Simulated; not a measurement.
# YNi2Si2, HSE06: a self-consistent calculation at fixed positions

Program: an electronic-structure code (development build), plane waves with its own PAW datasets. The cell is a known structure type with other elements put in, at an estimated volume. It was generated, and needn't be a real material.

## Input

Lengths are in Å, energies in eV and positions fractional. Keys for the starting density, mixing and convergence are left out.

```yaml
crystal:
  lattice:
    - [0.0, 3.893831, 0.0]
    - [3.893831, 0.0, 0.0]
    - [1.946916, 1.946916, -4.76153]
  atoms:
    - { symbol: "Y", position: [0.0, 0.0, 0.0] }
    - { symbol: Ni, position: [0.75, 0.25, 0.5] }
    - { symbol: Ni, position: [0.25, 0.75, 0.5] }
    - { symbol: Si, position: [0.375, 0.375, 0.25] }
    - { symbol: Si, position: [0.625, 0.625, 0.75] }
kpoints:
  mp_grid: { grid: [3, 3, 2], shift: [0, 0, 0] }
magnetization:
  spin_polarized: false
scf:
  occupations: { method: cold, width: 0.0261 }
hamiltonian:
  pseudopotentials: { kind: paw }
  xc: hse06
basis:
  ecutwfc: 420
```

## Result

The hybrid ran on the mesh above. Its free energy and density were then corrected to a 5×5×4 mesh, by adding the change that a PBE run showed between the two meshes.

- Free energy: -16803.4090 eV per cell, -3360.6818 eV per atom (its zero depends on the PAW datasets)
- Valence electrons: 55
- k-points at the start of the run: 8
- Spin: not polarised

Electrons near each atom are the smooth valence density's integral over a sphere (radii in Å: Y 1.40, Ni 1.38, Si 1.40). The spheres may overlap, only waves up to 11 Å⁻¹ are summed, and the values aren't ionic charges.

| Atom | Electrons |
|---|---|
| Y 1 | 8.92 |
| Ni 2 | 18.19 |
| Ni 3 | 18.19 |
| Si 4 | 3.81 |
| Si 5 | 3.81 |

Long-wave Fourier components of the smooth valence density, as its integral over the cell times exp(-iG·r), in electrons:

| h k l | d, Å | Re | Im |
|---|---|---|---|
| 0 0 1 | 4.761 | -24.2 | 0.00 |
| 0 1 0 | 3.604 | 3.98 | 0.00 |
| 0 1 1 | 3.604 | 3.98 | 0.00 |
| 1 0 0 | 3.604 | 3.98 | 0.00 |
| 1 0 1 | 3.604 | 3.98 | 0.00 |
| 1 1 1 | 2.753 | -19.9 | 0.00 |
| 1 -1 0 | 2.753 | -19.9 | 0.00 |
| 0 1 2 | 2.460 | 4.71 | 0.00 |
| 0 1 -1 | 2.460 | 4.71 | 0.00 |
| 1 0 2 | 2.460 | 4.71 | 0.00 |
| 1 0 -1 | 2.460 | 4.71 | 0.00 |
| 1 1 0 | 2.384 | 27.8 | 0.00 |
| 1 1 2 | 2.384 | 27.8 | 0.00 |
| 1 -1 1 | 2.384 | 27.8 | 0.00 |

This state isn't known to be the ground state.
